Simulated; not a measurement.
# PdH3Eu, r2SCAN: a self-consistent calculation at fixed positions

Program: an electronic-structure code (development build), plane waves with its own PAW datasets. The cell is strained, with displaced atoms. It was generated, and needn't be a real material.

## Input

Lengths are in Å, energies in eV and positions fractional. Keys for the starting density, mixing and convergence are left out.

```yaml
crystal:
  lattice:
    - [3.711371, 0.014497, 0.018706]
    - [0.014497, 3.702641, -0.016511]
    - [0.018706, -0.016511, 3.713335]
  atoms:
    - { symbol: Pd, position: [0.008887, 0.995276, 0.954654], spin: 1.0 }
    - { symbol: H, position: [0.539568, 0.990333, 0.024431] }
    - { symbol: H, position: [0.02949, 0.457876, 0.98324] }
    - { symbol: H, position: [0.96261, 0.941431, 0.501395] }
    - { symbol: Eu, position: [0.496172, 0.502634, 0.519579], spin: -7.0 }
kpoints:
  mp_grid: { grid: [5, 5, 5], shift: [0.0, 0.0, 0.5] }
magnetization:
  spin_polarized: true
scf:
  occupations: { method: gaussian, width: 0.0311 }
hamiltonian:
  pseudopotentials: { kind: paw }
  xc: r2scan
basis:
  ecutwfc: 500
```

## Result

- Free energy: -15816.2978 eV per cell, -3163.2596 eV per atom (its zero depends on the PAW datasets)
- Energy extrapolated to zero smearing: -15816.2974 eV per cell
- Valence electrons: 38
- k-points at the start of the run: 63
- Spin: collinear
- Total spin moment of the cell: about -7.1 μB

Electrons near each atom are the smooth valence density's integral over a sphere (radii in Å: Pd 1.40, H 0.66, Eu 1.40). The spheres may overlap, only waves up to 11 Å⁻¹ are summed, and the values aren't ionic charges. The spin moments are the program's own, from other spheres that don't overlap.

| Atom | Electrons | Spin moment, μB |
|---|---|---|
| Pd 1 | 17.71 | -0.03 |
| H 2 | 0.68 | 0.00 |
| H 3 | 0.69 | 0.01 |
| H 4 | 0.70 | 0.01 |
| Eu 5 | 14.90 | -6.62 |

Long-wave Fourier components of the smooth valence density, as its integral over the cell times exp(-iG·r), in electrons:

| h k l | d, Å | Re | Im |
|---|---|---|---|
| 0 0 1 | 3.713 | 2.31 | 5.20 |
| 1 0 0 | 3.711 | 2.77 | -0.80 |
| 0 1 0 | 3.702 | 2.76 | 0.71 |
| 1 0 1 | 2.638 | 18.2 | 1.59 |
| 0 1 -1 | 2.634 | 18.0 | -1.93 |
| 1 1 0 | 2.631 | 18.3 | 0.22 |
| 1 0 -1 | 2.612 | 17.5 | -2.49 |
| 1 -1 0 | 2.611 | 18.3 | -0.14 |
| 0 1 1 | 2.610 | 17.7 | 1.51 |
| 1 -1 1 | 2.149 | -0.14 | 2.66 |
| 1 1 1 | 2.148 | -0.19 | 2.67 |
| 1 1 -1 | 2.146 | -0.33 | -3.63 |
| 1 -1 -1 | 2.122 | -0.45 | -3.58 |
| 0 0 2 | 1.857 | 11.7 | 2.22 |

This state isn't known to be the ground state.
